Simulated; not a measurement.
# Hf2V4, a composed functional: a self-consistent calculation at fixed positions

Program: an electronic-structure code (development build), plane waves with its own PAW datasets. The cell is a slab in vacuum. It was generated, and needn't be a real material.

## Input

Lengths are in Å, energies in eV and positions fractional. Keys for the starting density, mixing and convergence are left out.

```yaml
crystal:
  lattice:
    - [5.233829, 0.0, 0.0]
    - [2.59994, -4.482869, 0.0]
    - [0.0, 0.0, 16.515945]
  atoms:
    - { symbol: Hf, position: [0.04196, 0.059252, 0.052045] }
    - { symbol: Hf, position: [0.368169, 0.369634, 0.107034] }
    - { symbol: V, position: [0.898732, 0.868513, 0.215436] }
    - { symbol: V, position: [0.87379, 0.410138, 0.205319] }
    - { symbol: V, position: [0.724848, 0.749901, 0.079461] }
    - { symbol: V, position: [0.394996, 0.870661, 0.206283] }
kpoints:
  mp_grid: { grid: [4, 4, 1], shift: [0.0, 0.0, 0.0] }
magnetization:
  spin_polarized: false
scf:
  occupations: { method: fermi_dirac }
  lower_state_search: "off"
hamiltonian:
  pseudopotentials: { kind: paw }
  xc: { exchange: { rpw86: 0.51, rpbe: 0.49 }, correlation: pbe }
basis:
  ecutwfc: 420
```

## Result

- Free energy: -43224.3994 eV per cell, -7204.0666 eV per atom (its zero depends on the PAW datasets)
- Energy extrapolated to zero smearing: -43224.1958 eV per cell
- Valence electrons: 104
- k-points at the start of the run: 10
- Spin: not polarised

Electrons near each atom are the smooth valence density's integral over a sphere (radii in Å: Hf 1.40, V 1.40). The spheres may overlap, only waves up to 11 Å⁻¹ are summed, and the values aren't ionic charges.

| Atom | Electrons |
|---|---|
| Hf 1 | 23.88 |
| Hf 2 | 23.90 |
| V 3 | 12.14 |
| V 4 | 12.24 |
| V 5 | 12.15 |
| V 6 | 12.19 |

Long-wave Fourier components of the smooth valence density, as its integral over the cell times exp(-iG·r), in electrons:

| h k l | d, Å | Re | Im |
|---|---|---|---|
| 0 0 1 | 16.516 | 65.1 | -67.3 |
| 0 0 2 | 8.258 | -0.25 | -66.8 |
| 0 0 3 | 5.505 | -20.1 | -26.7 |
| 1 0 0 | 4.527 | 11.8 | -3.68 |
| 1 1 0 | 4.513 | 2.89 | -3.17 |
| 0 1 0 | 4.483 | 10.5 | -3.14 |
| 1 0 1 | 4.366 | 8.58 | -10.8 |
| 1 0 -1 | 4.366 | 7.79 | -2.57 |
| 1 1 1 | 4.353 | 3.73 | 2.34 |
| 1 1 -1 | 4.353 | 6.37 | -2.55 |
| 0 1 1 | 4.326 | 10.4 | -10.6 |
| 0 1 -1 | 4.326 | 6.02 | -5.37 |
| 0 0 4 | 4.129 | -2.52 | -12.1 |
| 1 0 2 | 3.970 | -1.29 | -8.74 |

This state isn't known to be the ground state.
